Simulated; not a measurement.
# In2Br6, a composed functional: a self-consistent calculation at fixed positions

Program: an electronic-structure code (development build), plane waves with its own PAW datasets. The cell is a known structure type with other elements put in, at an estimated volume. It was generated, and needn't be a real material.

## Input

Lengths are in Å, energies in eV and positions fractional. Keys for the starting density, mixing and convergence are left out.

```yaml
crystal:
  lattice:
    - [3.363098, 5.813839, 0.0]
    - [3.363098, -5.813839, 0.0]
    - [2.203329, 0.0, -6.218214]
  atoms:
    - { symbol: In, position: [0.16643, 0.83357, 0.5] }
    - { symbol: In, position: [0.83357, 0.16643, 0.5] }
    - { symbol: Br, position: [0.57835, 0.93139, 0.2605] }
    - { symbol: Br, position: [0.06861, 0.42165, 0.7395] }
    - { symbol: Br, position: [0.42165, 0.06861, 0.7395] }
    - { symbol: Br, position: [0.93139, 0.57835, 0.2605] }
    - { symbol: Br, position: [0.77688, 0.77688, 0.74341] }
    - { symbol: Br, position: [0.22312, 0.22312, 0.25659] }
kpoints:
  mp_grid: { grid: [3, 3, 3], shift: [0.5, 0.5, 0.5] }
magnetization:
  spin_polarized: false
scf:
  occupations: { method: fermi_dirac }
  lower_state_search: "off"
hamiltonian:
  pseudopotentials: { kind: paw }
  xc: { exchange: r2scan, correlation: pbesol }
basis:
  ecutwfc: 500
```

## Result

- Free energy: -28044.6700 eV per cell, -3505.5838 eV per atom (its zero depends on the PAW datasets)
- Energy extrapolated to zero smearing: -28044.6700 eV per cell
- Valence electrons: 68
- k-points at the start of the run: 10
- Spin: not polarised

Electrons near each atom are the smooth valence density's integral over a sphere (radii in Å: In 1.40, Br 1.40). The spheres may overlap, only waves up to 11 Å⁻¹ are summed, and the values aren't ionic charges.

| Atom | Electrons |
|---|---|
| In 1 | 11.36 |
| In 2 | 11.36 |
| Br 3 | 6.16 |
| Br 4 | 6.16 |
| Br 5 | 6.16 |
| Br 6 | 6.16 |
| Br 7 | 6.16 |
| Br 8 | 6.16 |

Long-wave Fourier components of the smooth valence density, as its integral over the cell times exp(-iG·r), in electrons:

| h k l | d, Å | Re | Im |
|---|---|---|---|
| 0 0 1 | 6.218 | -24.0 | 0.00 |
| 1 -1 0 | 5.814 | -12.9 | 0.00 |
| 0 1 0 | 5.566 | 12.7 | 0.00 |
| 1 0 0 | 5.566 | 12.7 | 0.00 |
| 0 1 1 | 4.927 | -11.1 | 0.00 |
| 1 0 1 | 4.927 | -11.1 | 0.00 |
| 1 -1 1 | 4.247 | 9.65 | 0.00 |
| 1 -1 -1 | 4.247 | 9.65 | 0.00 |
| 0 1 -1 | 3.650 | -7.92 | 0.00 |
| 1 0 -1 | 3.650 | -7.92 | 0.00 |
| 1 -2 0 | 3.307 | -15.4 | 0.00 |
| 2 -1 0 | 3.307 | -15.4 | 0.00 |
| 1 1 1 | 3.306 | -16.3 | 0.00 |
| 1 1 0 | 3.170 | -2.91 | 0.00 |

This state isn't known to be the ground state.
